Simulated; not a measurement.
# Mg8Tl8, PBE: a self-consistent calculation at fixed positions

Program: an electronic-structure code (development build), plane waves with its own PAW datasets. The cell is strained, with displaced atoms. It was generated, and needn't be a real material.

## Input

Lengths are in Å, energies in eV and positions fractional. Keys for the starting density, mixing and convergence are left out.

```yaml
crystal:
  lattice:
    - [7.490856, -0.045237, -0.058102]
    - [-0.045237, 7.462288, -0.008643]
    - [-0.058102, -0.008643, 7.504978]
  atoms:
    - { symbol: Mg, position: [0.990163, 0.986668, 0.975937] }
    - { symbol: Mg, position: [0.974742, 0.515443, 0.976244] }
    - { symbol: Mg, position: [0.520253, 0.969228, 0.005392] }
    - { symbol: Mg, position: [0.489463, 0.995049, 0.471766] }
    - { symbol: Mg, position: [0.492159, 0.507886, 0.986684] }
    - { symbol: Mg, position: [0.490152, 0.530354, 0.507635] }
    - { symbol: Mg, position: [0.024382, 0.978874, 0.494183] }
    - { symbol: Mg, position: [0.994458, 0.513917, 0.504373] }
    - { symbol: Tl, position: [0.257113, 0.247015, 0.257272] }
    - { symbol: Tl, position: [0.264506, 0.765392, 0.256749] }
    - { symbol: Tl, position: [0.782187, 0.241647, 0.280728] }
    - { symbol: Tl, position: [0.743389, 0.287405, 0.732951] }
    - { symbol: Tl, position: [0.738279, 0.743433, 0.244347] }
    - { symbol: Tl, position: [0.758858, 0.748551, 0.752014] }
    - { symbol: Tl, position: [0.234138, 0.26647, 0.736725] }
    - { symbol: Tl, position: [0.271034, 0.740035, 0.784329] }
kpoints:
  mp_grid: { grid: [3, 3, 3], shift: [0.0, 0.0, 0.5] }
magnetization:
  spin_polarized: false
scf:
  occupations: { method: fermi_dirac }
  lower_state_search: "off"
hamiltonian:
  pseudopotentials: { kind: paw }
  xc: pbe
basis:
  ecutwfc: 420
```

## Result

- Free energy: -106943.4785 eV per cell, -6683.9674 eV per atom (its zero depends on the PAW datasets)
- Energy extrapolated to zero smearing: -106943.3714 eV per cell
- Valence electrons: 184
- k-points at the start of the run: 14
- Spin: not polarised

Electrons near each atom are the smooth valence density's integral over a sphere (radii in Å: Mg 1.40, Tl 1.40). The spheres may overlap, only waves up to 11 Å⁻¹ are summed, and the values aren't ionic charges.

| Atom | Electrons |
|---|---|
| Mg 1 | 8.74 |
| Mg 2 | 8.79 |
| Mg 3 | 8.78 |
| Mg 4 | 8.78 |
| Mg 5 | 8.79 |
| Mg 6 | 8.78 |
| Mg 7 | 8.76 |
| Mg 8 | 8.79 |
| Tl 9 | 11.28 |
| Tl 10 | 11.34 |
| Tl 11 | 11.28 |
| Tl 12 | 11.31 |
| Tl 13 | 11.34 |
| Tl 14 | 11.36 |
| Tl 15 | 11.29 |
| Tl 16 | 11.35 |

Long-wave Fourier components of the smooth valence density, as its integral over the cell times exp(-iG·r), in electrons:

| h k l | d, Å | Re | Im |
|---|---|---|---|
| 0 0 1 | 7.504 | -2.49 | 1.82 |
| 1 0 0 | 7.490 | -0.43 | 0.40 |
| 0 1 0 | 7.462 | -3.29 | 8.27 |
| 1 0 -1 | 5.343 | 0.06 | -1.47 |
| 1 -1 0 | 5.319 | 0.79 | 2.41 |
| 0 1 -1 | 5.298 | 0.18 | 15.5 |
| 0 1 1 | 5.285 | -0.31 | -2.46 |
| 1 0 1 | 5.261 | -1.99 | 4.80 |
| 1 1 0 | 5.254 | -0.51 | -8.12 |
| 1 -1 -1 | 4.358 | -0.21 | 0.35 |
| 1 1 -1 | 4.330 | 1.66 | -0.16 |
| 1 -1 1 | 4.320 | 3.02 | 5.20 |
| 1 1 1 | 4.279 | -2.77 | 4.24 |
| 0 0 2 | 3.752 | -5.86 | 12.1 |

This state isn't known to be the ground state.
